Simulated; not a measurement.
# Mg2Na2As2, PBE: a self-consistent calculation at fixed positions

Program: an electronic-structure code (development build), plane waves with its own PAW datasets. The cell matches entry 9008321 of the Crystallography Open Database, at 1.020 times its volume per atom.

## Input

Lengths are in Å, energies in eV and positions fractional. Keys for the starting density, mixing and convergence are left out.

```yaml
crystal:
  lattice:
    - [4.451601, 0.0, 0.0]
    - [0.0, 4.451601, 0.0]
    - [0.0, 0.0, 7.185783]
  atoms:
    - { symbol: Mg, position: [0.0, 0.0, 0.0] }
    - { symbol: Mg, position: [0.5, 0.5, 0.0] }
    - { symbol: Na, position: [0.5, 0.0, 0.6539] }
    - { symbol: Na, position: [0.0, 0.5, 0.3461] }
    - { symbol: As, position: [0.5, 0.0, 0.2234] }
    - { symbol: As, position: [0.0, 0.5, 0.7766] }
kpoints:
  mp_grid: { grid: [4, 4, 3], shift: [0.0, 0.0, 0.0] }
magnetization:
  spin_polarized: false
scf:
  occupations: { method: methfessel_paxton, width: 0.0968 }
  lower_state_search: "off"
hamiltonian:
  pseudopotentials: { kind: paw }
  xc: pbe
basis:
  ecutwfc: 420
```

## Result

- Free energy: -16536.4498 eV per cell, -2756.0750 eV per atom (its zero depends on the PAW datasets)
- Energy extrapolated to zero smearing: -16536.4498 eV per cell
- Valence electrons: 68
- k-points at the start of the run: 12
- Spin: not polarised

Electrons near each atom are the smooth valence density's integral over a sphere (radii in Å: Mg 1.40, Na 1.40, As 1.40). The spheres may overlap, only waves up to 11 Å⁻¹ are summed, and the values aren't ionic charges.

| Atom | Electrons |
|---|---|
| Mg 1 | 8.98 |
| Mg 2 | 8.98 |
| Na 3 | 8.23 |
| Na 4 | 8.23 |
| As 5 | 14.08 |
| As 6 | 14.08 |

Long-wave Fourier components of the smooth valence density, as its integral over the cell times exp(-iG·r), in electrons:

| h k l | d, Å | Re | Im |
|---|---|---|---|
| 0 0 1 | 7.186 | 13.6 | 0.00 |
| 0 1 1 | 3.784 | 0.00 | -11.0 |
| 0 1 -1 | 3.784 | 0.00 | 11.0 |
| 1 0 1 | 3.784 | 0.00 | 11.0 |
| 1 0 -1 | 3.784 | 0.00 | -11.0 |
| 0 0 2 | 3.593 | -11.1 | 0.00 |
| 1 1 0 | 3.148 | -19.9 | 0.00 |
| 1 -1 0 | 3.148 | -19.9 | 0.00 |
| 1 1 1 | 2.883 | 18.0 | 0.00 |
| 1 1 -1 | 2.883 | 18.0 | 0.00 |
| 1 -1 1 | 2.883 | 18.0 | 0.00 |
| 1 -1 -1 | 2.883 | 18.0 | 0.00 |
| 0 1 2 | 2.796 | 0.00 | -18.4 |
| 0 1 -2 | 2.796 | 0.00 | 18.4 |

This state isn't known to be the ground state.
